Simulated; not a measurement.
# Pr2O2Br2Cl, PBE: a self-consistent calculation at fixed positions

Program: an electronic-structure code (development build), plane waves with its own PAW datasets. The cell is a crystal's, with a point defect. It was generated, and needn't be a real material.

## Input

Lengths are in Å, energies in eV and positions fractional. Keys for the starting density, mixing and convergence are left out.

```yaml
crystal:
  lattice:
    - [4.418745, -0.025829, -0.039446]
    - [-0.025829, 4.398457, 0.022886]
    - [-0.072421, 0.042016, 7.923914]
  atoms:
    - { symbol: Pr, position: [0.268561, 0.255513, 0.154006] }
    - { symbol: Pr, position: [0.75754, 0.718459, 0.877012] }
    - { symbol: O, position: [0.734869, 0.239895, 0.025149] }
    - { symbol: O, position: [0.266525, 0.723491, 0.000169] }
    - { symbol: Br, position: [0.259991, 0.250641, 0.647486] }
    - { symbol: Br, position: [0.760613, 0.791657, 0.374427] }
    - { symbol: Cl, position: [0.304074, 0.631462, 0.502436] }
kpoints:
  mp_grid: { grid: [4, 4, 3], shift: [0.5, 0.0, 0.5] }
magnetization:
  spin_polarized: false
scf:
  occupations: { method: fermi_dirac }
  lower_state_search: "off"
hamiltonian:
  pseudopotentials: { kind: paw }
  xc: pbe
basis:
  ecutwfc: 420
```

## Result

- Free energy: -21654.5753 eV per cell, -3093.5108 eV per atom (its zero depends on the PAW datasets)
- Energy extrapolated to zero smearing: -21654.0426 eV per cell
- Valence electrons: 59
- k-points at the start of the run: 24
- Spin: not polarised

Electrons near each atom are the smooth valence density's integral over a sphere (radii in Å: Pr 1.40, O 0.95, Br 1.40, Cl 1.28). The spheres may overlap, only waves up to 11 Å⁻¹ are summed, and the values aren't ionic charges.

| Atom | Electrons |
|---|---|
| Pr 1 | 10.36 |
| Pr 2 | 10.37 |
| O 3 | 5.62 |
| O 4 | 5.62 |
| Br 5 | 6.40 |
| Br 6 | 6.19 |
| Cl 7 | 6.58 |

Long-wave Fourier components of the smooth valence density, as its integral over the cell times exp(-iG·r), in electrons:

| h k l | d, Å | Re | Im |
|---|---|---|---|
| 0 0 1 | 7.923 | 11.6 | -1.75 |
| 1 0 0 | 4.418 | -3.28 | -4.63 |
| 0 1 0 | 4.398 | -4.62 | 3.39 |
| 0 0 2 | 3.961 | 11.1 | -0.99 |
| 1 0 -1 | 3.888 | 4.43 | 4.32 |
| 0 1 1 | 3.862 | -5.44 | -4.41 |
| 1 0 1 | 3.829 | -4.00 | 5.44 |
| 0 1 -1 | 3.829 | 6.49 | -1.03 |
| 1 -1 0 | 3.135 | 6.94 | 2.85 |
| 1 1 0 | 3.099 | -4.87 | 3.67 |
| 1 0 -2 | 2.976 | 13.3 | -1.95 |
| 0 1 2 | 2.959 | -20.1 | 5.28 |
| 1 -1 -1 | 2.936 | -4.81 | -3.54 |
| 0 1 -2 | 2.928 | 14.3 | 5.73 |

This state isn't known to be the ground state.
